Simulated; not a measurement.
# Hf2W4, HSE06: a self-consistent calculation at fixed positions

Program: an electronic-structure code (development build), plane waves with its own PAW datasets. The cell matches entry 1538107 of the Crystallography Open Database, at 1.004 times its volume per atom.

## Input

Lengths are in Å, energies in eV and positions fractional. Keys for the starting density, mixing and convergence are left out.

```yaml
crystal:
  lattice:
    - [0.0, 3.804389, 3.804389]
    - [3.804389, 0.0, 3.804389]
    - [3.804389, 3.804389, 0.0]
  atoms:
    - { symbol: Hf, position: [0.0, 0.0, 0.0] }
    - { symbol: Hf, position: [0.25, 0.25, 0.25] }
    - { symbol: W, position: [0.625, 0.625, 0.625], spin: 1.0 }
    - { symbol: W, position: [0.125, 0.625, 0.625], spin: 1.0 }
    - { symbol: W, position: [0.625, 0.625, 0.125], spin: 1.0 }
    - { symbol: W, position: [0.625, 0.125, 0.625], spin: 1.0 }
kpoints:
  mp_grid: { grid: [3, 3, 3], shift: [0, 0, 0] }
magnetization:
  spin_polarized: true
scf:
  occupations: { method: fermi_dirac, width: 0.0146 }
hamiltonian:
  pseudopotentials: { kind: paw }
  xc: hse06
basis:
  ecutwfc: 420
```

## Result

The hybrid ran on the mesh above. Its free energy and density were then corrected to a 4×4×4 mesh, by adding the change that a PBE run showed between the two meshes.

- Free energy: -72987.2021 eV per cell, -12164.5337 eV per atom (its zero depends on the PAW datasets)
- Valence electrons: 108
- k-points at the start of the run: 4
- Spin: collinear, with every site's spin moment under 0.01 μB

Electrons near each atom are the smooth valence density's integral over a sphere (radii in Å: Hf 1.40, W 1.40). The spheres may overlap, only waves up to 11 Å⁻¹ are summed, and the values aren't ionic charges.

| Atom | Electrons |
|---|---|
| Hf 1 | 23.85 |
| Hf 2 | 23.85 |
| W 3 | 12.64 |
| W 4 | 12.64 |
| W 5 | 12.64 |
| W 6 | 12.64 |

Long-wave Fourier components of the smooth valence density, as its integral over the cell times exp(-iG·r), in electrons:

| h k l | d, Å | Re | Im |
|---|---|---|---|
| 0 0 1 | 4.393 | 6.68 | -6.68 |
| 0 1 0 | 4.393 | 6.68 | -6.68 |
| 1 0 0 | 4.393 | 6.68 | -6.68 |
| 1 1 1 | 4.393 | 6.68 | 6.68 |
| 1 1 2 | 2.690 | 32.2 | 0.00 |
| 1 -1 0 | 2.690 | 32.2 | 0.00 |
| 0 1 -1 | 2.690 | 32.2 | 0.00 |
| 1 0 -1 | 2.690 | 32.2 | 0.00 |
| 1 2 1 | 2.690 | 32.2 | 0.00 |
| 2 1 1 | 2.690 | 32.2 | 0.00 |
| 0 2 1 | 2.294 | 20.9 | 20.9 |
| 1 2 2 | 2.294 | 20.9 | -20.9 |
| 1 -1 1 | 2.294 | 20.9 | -20.9 |
| 1 -1 -1 | 2.294 | 20.9 | 20.9 |

This state isn't known to be the ground state.
